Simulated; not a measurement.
# Ni9Be2Li2Sb2, PBE: a self-consistent calculation at fixed positions

Program: an electronic-structure code (development build), plane waves with its own PAW datasets. The cell is a stack of two films. It was generated, and needn't be a real material.

## Input

Lengths are in Å, energies in eV and positions fractional. Keys for the starting density, mixing and convergence are left out.

```yaml
crystal:
  lattice:
    - [3.287206, 0.032684, 0.000298]
    - [-1.671908, -2.908918, 0.00447]
    - [0.001935, -0.034582, 20.996964]
  atoms:
    - { symbol: Ni, position: [0.670379, 0.612976, 0.031317] }
    - { symbol: Ni, position: [0.403474, 0.031317, 0.076089] }
    - { symbol: Ni, position: [0.965669, 0.304858, 0.138533] }
    - { symbol: Ni, position: [0.71177, 0.633286, 0.200805] }
    - { symbol: Ni, position: [0.284401, 0.00582, 0.253091] }
    - { symbol: Ni, position: [0.030968, 0.388871, 0.294218] }
    - { symbol: Ni, position: [0.62044, 0.648507, 0.341486] }
    - { symbol: Ni, position: [0.312327, 0.971023, 0.401642] }
    - { symbol: Ni, position: [0.070142, 0.342845, 0.461895] }
    - { symbol: Be, position: [0.273685, 0.211036, 0.709002] }
    - { symbol: Be, position: [0.656317, 0.846436, 0.959005] }
    - { symbol: Li, position: [0.932678, 0.501021, 0.794897] }
    - { symbol: Li, position: [0.931819, 0.573551, 0.542905] }
    - { symbol: Sb, position: [0.19912, 0.10943, 0.903573] }
    - { symbol: Sb, position: [0.602334, 0.747537, 0.661917] }
kpoints:
  mp_grid: { grid: [6, 6, 1], shift: [0.5, 0.0, 0.5] }
magnetization:
  spin_polarized: false
scf:
  occupations: { method: fermi_dirac }
  lower_state_search: "off"
hamiltonian:
  pseudopotentials: { kind: paw }
  xc: pbe
basis:
  ecutwfc: 420
```

## Result

- Free energy: -66105.4358 eV per cell, -4407.0291 eV per atom (its zero depends on the PAW datasets)
- Energy extrapolated to zero smearing: -66105.1342 eV per cell
- Valence electrons: 202
- k-points at the start of the run: 18
- Spin: not polarised

Electrons near each atom are the smooth valence density's integral over a sphere (radii in Å: Ni 1.38, Be 1.31, Li 1.40, Sb 1.40). The spheres may overlap, only waves up to 11 Å⁻¹ are summed, and the values aren't ionic charges.

| Atom | Electrons |
|---|---|
| Ni 1 | 18.41 |
| Ni 2 | 18.53 |
| Ni 3 | 18.04 |
| Ni 4 | 18.40 |
| Ni 5 | 19.03 |
| Ni 6 | 19.09 |
| Ni 7 | 18.52 |
| Ni 8 | 17.94 |
| Ni 9 | 17.61 |
| Be 10 | 2.90 |
| Be 11 | 3.65 |
| Li 12 | 2.63 |
| Li 13 | 2.95 |
| Sb 14 | 13.46 |
| Sb 15 | 13.59 |

Long-wave Fourier components of the smooth valence density, as its integral over the cell times exp(-iG·r), in electrons:

| h k l | d, Å | Re | Im |
|---|---|---|---|
| 0 0 1 | 20.997 | 7.21 | -80.1 |
| 0 0 2 | 10.498 | -10.5 | 2.74 |
| 0 0 3 | 6.999 | 19.1 | -12.1 |
| 0 0 4 | 5.249 | -7.74 | 5.47 |
| 0 0 5 | 4.199 | -18.0 | -33.1 |
| 0 0 6 | 3.499 | -5.43 | -3.24 |
| 0 0 7 | 3.000 | -8.70 | -14.6 |
| 0 1 0 | 2.892 | -6.00 | 0.33 |
| 1 -1 0 | 2.882 | 11.8 | -7.23 |
| 0 1 1 | 2.866 | 1.63 | 4.34 |
| 0 1 -1 | 2.864 | 10.9 | -9.47 |
| 1 -1 -1 | 2.856 | 19.1 | -28.3 |
| 1 -1 1 | 2.855 | 0.62 | -13.4 |
| 1 0 0 | 2.834 | -1.26 | -6.02 |

This state isn't known to be the ground state.
